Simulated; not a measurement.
# BiRh3, HSE06: a self-consistent calculation at fixed positions

Program: an electronic-structure code (development build), plane waves with its own PAW datasets. The cell is a known structure type with other elements put in, at an estimated volume. It was generated, and needn't be a real material.

## Input

Lengths are in Å, energies in eV and positions fractional. Keys for the starting density, mixing and convergence are left out.

```yaml
crystal:
  lattice:
    - [0.0, 4.13984398, 0.0]
    - [4.13984398, 0.0, 0.0]
    - [2.06992149, 2.06992149, -3.74293401]
  atoms:
    - { symbol: Bi, position: [0.0, 0.0, 0.0] }
    - { symbol: Rh, position: [0.75, 0.25, 0.5], spin: 1.0 }
    - { symbol: Rh, position: [0.25, 0.75, 0.5], spin: -1.0 }
    - { symbol: Rh, position: [0.5, 0.5, 0.0], spin: 1.0 }
kpoints:
  mp_grid: { grid: [5, 5, 5], shift: [0, 0, 0] }
magnetization:
  spin_polarized: true
scf:
  occupations: { method: fermi_dirac }
hamiltonian:
  pseudopotentials: { kind: paw }
  xc: hse06
basis:
  ecutwfc: 420
```

## Result

- Free energy: -31615.0515 eV per cell, -7903.7629 eV per atom (its zero depends on the PAW datasets)
- Energy extrapolated to zero smearing: -31615.0341 eV per cell
- Valence electrons: 66
- k-points at the start of the run: 18
- Spin: collinear
- Total spin moment of the cell: about -1.9 μB

Electrons near each atom are the smooth valence density's integral over a sphere (radii in Å: Bi 1.40, Rh 1.40). The spheres may overlap, only waves up to 11 Å⁻¹ are summed, and the values aren't ionic charges. The spin moments are the program's own, from other spheres that don't overlap.

| Atom | Electrons | Spin moment, μB |
|---|---|---|
| Bi 1 | 13.00 | 0.03 |
| Rh 2 | 16.36 | -0.51 |
| Rh 3 | 16.36 | -0.51 |
| Rh 4 | 16.27 | -1.03 |

Long-wave Fourier components of the smooth valence density, as its integral over the cell times exp(-iG·r), in electrons:

| h k l | d, Å | Re | Im |
|---|---|---|---|
| 0 0 1 | 3.743 | -2.96 | 0.00 |
| 0 1 1 | 3.623 | -2.90 | 0.00 |
| 1 0 0 | 3.623 | -2.90 | 0.00 |
| 0 1 0 | 3.623 | -2.90 | 0.00 |
| 1 0 1 | 3.623 | -2.90 | 0.00 |
| 1 1 1 | 2.927 | -2.88 | 0.00 |
| 1 -1 0 | 2.927 | -2.88 | 0.00 |
| 1 1 0 | 2.306 | 30.0 | 0.00 |
| 1 -1 -1 | 2.306 | 30.0 | 0.00 |
| 1 1 2 | 2.306 | 30.0 | 0.00 |
| 1 -1 1 | 2.306 | 30.0 | 0.00 |
| 0 1 2 | 2.137 | -2.45 | 0.00 |
| 0 1 -1 | 2.137 | -2.45 | 0.00 |
| 1 0 2 | 2.137 | -2.45 | 0.00 |

This state isn't known to be the ground state.
